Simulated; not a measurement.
# H10, r2SCAN: a self-consistent calculation at fixed positions

Program: an electronic-structure code (development build), plane waves with its own PAW datasets. The cell is a known structure type with other elements put in, then strained and with its atoms displaced. It was generated, and needn't be a real material.

## Input

Lengths are in Å, energies in eV and positions fractional. Keys for the starting density, mixing and convergence are left out.

```yaml
crystal:
  lattice:
    - [6.067379, -0.134661, -0.035037]
    - [-0.101983, 4.55552, 0.047127]
    - [-0.023474, 0.041692, 3.955023]
  atoms:
    - { symbol: H, position: [0.243725, 0.222075, 0.715451] }
    - { symbol: H, position: [0.259703, 0.757702, 0.260255] }
    - { symbol: H, position: [0.770798, 0.248696, 0.776972] }
    - { symbol: H, position: [0.792088, 0.744841, 0.255867] }
    - { symbol: H, position: [0.258332, 0.271326, 0.239705] }
    - { symbol: H, position: [0.26549, 0.724864, 0.793227] }
    - { symbol: H, position: [0.7624, 0.241154, 0.259397] }
    - { symbol: H, position: [0.773095, 0.747425, 0.759209] }
    - { symbol: H, position: [0.004958, 0.014278, 0.019552] }
    - { symbol: H, position: [0.50242, 0.963706, 0.5306] }
kpoints:
  mp_grid: { grid: [3, 4, 5], shift: [0.5, 0.0, 0.5] }
magnetization:
  spin_polarized: false
scf:
  occupations: { method: fermi_dirac, width: 0.0335 }
  lower_state_search: "off"
hamiltonian:
  pseudopotentials: { kind: paw }
  xc: r2scan
basis:
  ecutwfc: 500
```

## Result

- Free energy: -139.9439 eV per cell, -13.9944 eV per atom (its zero depends on the PAW datasets)
- Energy extrapolated to zero smearing: -139.9398 eV per cell
- Valence electrons: 10
- k-points at the start of the run: 31
- Spin: not polarised

Electrons near each atom are the smooth valence density's integral over a sphere (radii in Å: H 0.66). The spheres may overlap, only waves up to 11 Å⁻¹ are summed, and the values aren't ionic charges.

| Atom | Electrons |
|---|---|
| H 1 | 0.40 |
| H 2 | 0.40 |
| H 3 | 0.40 |
| H 4 | 0.40 |
| H 5 | 0.40 |
| H 6 | 0.40 |
| H 7 | 0.40 |
| H 8 | 0.40 |
| H 9 | 0.38 |
| H 10 | 0.39 |

Long-wave Fourier components of the smooth valence density, as its integral over the cell times exp(-iG·r), in electrons:

| h k l | d, Å | Re | Im |
|---|---|---|---|
| 1 0 0 | 6.063 | 0.37 | -0.06 |
| 0 1 0 | 4.551 | 1.42 | 0.11 |
| 0 0 1 | 3.954 | 0.15 | -0.01 |
| 1 -1 0 | 3.720 | 0.01 | 0.24 |
| 1 1 0 | 3.565 | 0.03 | -0.15 |
| 1 0 -1 | 3.329 | 1.24 | 0.24 |
| 1 0 1 | 3.295 | 1.13 | -0.18 |
| 2 0 0 | 3.031 | -3.24 | 0.83 |
| 0 1 1 | 3.016 | -0.06 | 0.10 |
| 0 1 -1 | 2.955 | -0.02 | -0.06 |
| 1 -1 -1 | 2.742 | 0.72 | 0.08 |
| 1 -1 1 | 2.678 | 0.53 | -0.13 |
| 1 1 1 | 2.660 | 1.36 | -0.10 |
| 1 1 -1 | 2.635 | 0.91 | 0.24 |

This state isn't known to be the ground state.
